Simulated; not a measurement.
# I2Am2O2, revPBE0: a self-consistent calculation at fixed positions

Program: an electronic-structure code (development build), plane waves with its own PAW datasets. The cell matches entry 4031506 of the Crystallography Open Database, at 1.050 times its volume per atom.

## Input

Lengths are in Å, energies in eV and positions fractional. Keys for the starting density, mixing and convergence are left out.

```yaml
crystal:
  lattice:
    - [4.076537, 0.0, 0.0]
    - [0.0, 4.076537, 0.0]
    - [0.0, 0.0, 9.354387]
  atoms:
    - { symbol: I, position: [0.25, 0.25, 0.649] }
    - { symbol: I, position: [0.75, 0.75, 0.351] }
    - { symbol: Am, position: [0.25, 0.25, 0.206] }
    - { symbol: Am, position: [0.75, 0.75, 0.794] }
    - { symbol: O, position: [0.75, 0.25, 0.0] }
    - { symbol: O, position: [0.25, 0.75, 0.0] }
kpoints:
  mp_grid: { grid: [3, 3, 1], shift: [0, 0, 0] }
magnetization:
  spin_polarized: false
scf:
  occupations: { method: fermi_dirac }
hamiltonian:
  pseudopotentials: { kind: paw }
  xc: revpbe0
basis:
  ecutwfc: 420
```

## Result

The hybrid ran on the mesh above. Its free energy and density were then corrected to a 5×5×2 mesh, by adding the change that a revPBE run showed between the two meshes.

- Free energy: -47412.6734 eV per cell, -7902.1122 eV per atom (its zero depends on the PAW datasets)
- Valence electrons: 80
- Spin: not polarised

Electrons near each atom are the smooth valence density's integral over a sphere (radii in Å: I 1.40, Am 1.40, O 0.95). The spheres may overlap, only waves up to 11 Å⁻¹ are summed, and the values aren't ionic charges.

| Atom | Electrons |
|---|---|
| I 1 | 15.22 |
| I 2 | 15.22 |
| Am 3 | 14.06 |
| Am 4 | 14.06 |
| O 5 | 5.45 |
| O 6 | 5.45 |

Long-wave Fourier components of the smooth valence density, as the integral over the cell of the density times exp(-iG·r), in electrons:

| h k l | d, Å | Re | Im |
|---|---|---|---|
| 0 0 1 | 9.354 | 1.59 | 0.00 |
| 0 0 2 | 4.677 | -17.5 | 0.00 |
| 0 1 1 | 3.737 | -0.96 | 0.00 |
| 0 1 -1 | 3.737 | 0.96 | 0.00 |
| 1 0 1 | 3.737 | -0.94 | 0.00 |
| 1 0 -1 | 3.737 | 0.94 | 0.00 |
| 0 0 3 | 3.118 | 16.2 | 0.00 |
| 0 1 2 | 3.073 | -28.8 | 0.00 |
| 0 1 -2 | 3.073 | 28.8 | 0.00 |
| 1 0 2 | 3.073 | -28.8 | 0.00 |
| 1 0 -2 | 3.073 | 28.9 | 0.00 |
| 1 1 0 | 2.882 | -27.1 | 0.00 |
| 1 -1 0 | 2.882 | 27.1 | 0.00 |
| 1 1 1 | 2.755 | 15.4 | 0.00 |

This state isn't known to be the ground state.
